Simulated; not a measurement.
# Au3Zr, PBE: a self-consistent calculation at fixed positions

Program: an electronic-structure code (development build), plane waves with its own PAW datasets. The cell is a known structure type with other elements put in, then strained and with its atoms displaced. It was generated, and needn't be a real material.

## Input

Lengths are in Å, energies in eV and positions fractional. Keys for the starting density, mixing and convergence are left out.

```yaml
crystal:
  lattice:
    - [4.058161, -0.013195, -0.05846]
    - [-0.013195, 4.051011, -0.0287]
    - [-0.05846, -0.0287, 4.071187]
  atoms:
    - { symbol: Au, position: [0.98741, 0.525923, 0.516978] }
    - { symbol: Au, position: [0.521725, 0.01996, 0.523721] }
    - { symbol: Au, position: [0.521497, 0.515609, 0.998542] }
    - { symbol: Zr, position: [0.047403, 0.984363, 0.98567] }
kpoints:
  mp_grid: { grid: [5, 5, 5], shift: [0.0, 0.0, 0.0] }
magnetization:
  spin_polarized: false
scf:
  occupations: { method: tetrahedron }
  lower_state_search: "off"
hamiltonian:
  pseudopotentials: { kind: paw }
  xc: pbe
basis:
  ecutwfc: 420
```

## Result

- Free energy: -43631.8189 eV per cell, -10907.9547 eV per atom (its zero depends on the PAW datasets)
- Valence electrons: 69
- k-points at the start of the run: 63
- Spin: not polarised

Electrons near each atom are the smooth valence density's integral over a sphere (radii in Å: Au 1.40, Zr 1.40). The spheres may overlap, only waves up to 11 Å⁻¹ are summed, and the values aren't ionic charges.

| Atom | Electrons |
|---|---|
| Au 1 | 18.11 |
| Au 2 | 18.11 |
| Au 3 | 18.11 |
| Zr 4 | 10.16 |

Long-wave Fourier components of the smooth valence density, as its integral over the cell times exp(-iG·r), in electrons:

| h k l | d, Å | Re | Im |
|---|---|---|---|
| 0 0 1 | 4.070 | -6.39 | 4.55 |
| 1 0 0 | 4.057 | -6.72 | 2.71 |
| 0 1 0 | 4.051 | -6.48 | 2.75 |
| 1 0 -1 | 2.916 | -5.84 | -2.49 |
| 0 1 -1 | 2.892 | -5.65 | 0.34 |
| 1 -1 0 | 2.876 | -5.79 | -5.16 |
| 1 1 0 | 2.857 | -5.64 | 0.18 |
| 0 1 1 | 2.851 | -5.68 | 2.12 |
| 1 0 1 | 2.833 | -6.09 | -2.52 |
| 1 1 -1 | 2.372 | 30.9 | -4.20 |
| 1 -1 -1 | 2.360 | 30.0 | 1.94 |
| 1 -1 1 | 2.337 | 30.4 | -1.74 |
| 1 1 1 | 2.305 | 29.1 | -7.54 |
| 0 0 2 | 2.035 | 24.4 | -2.97 |

This state isn't known to be the ground state.
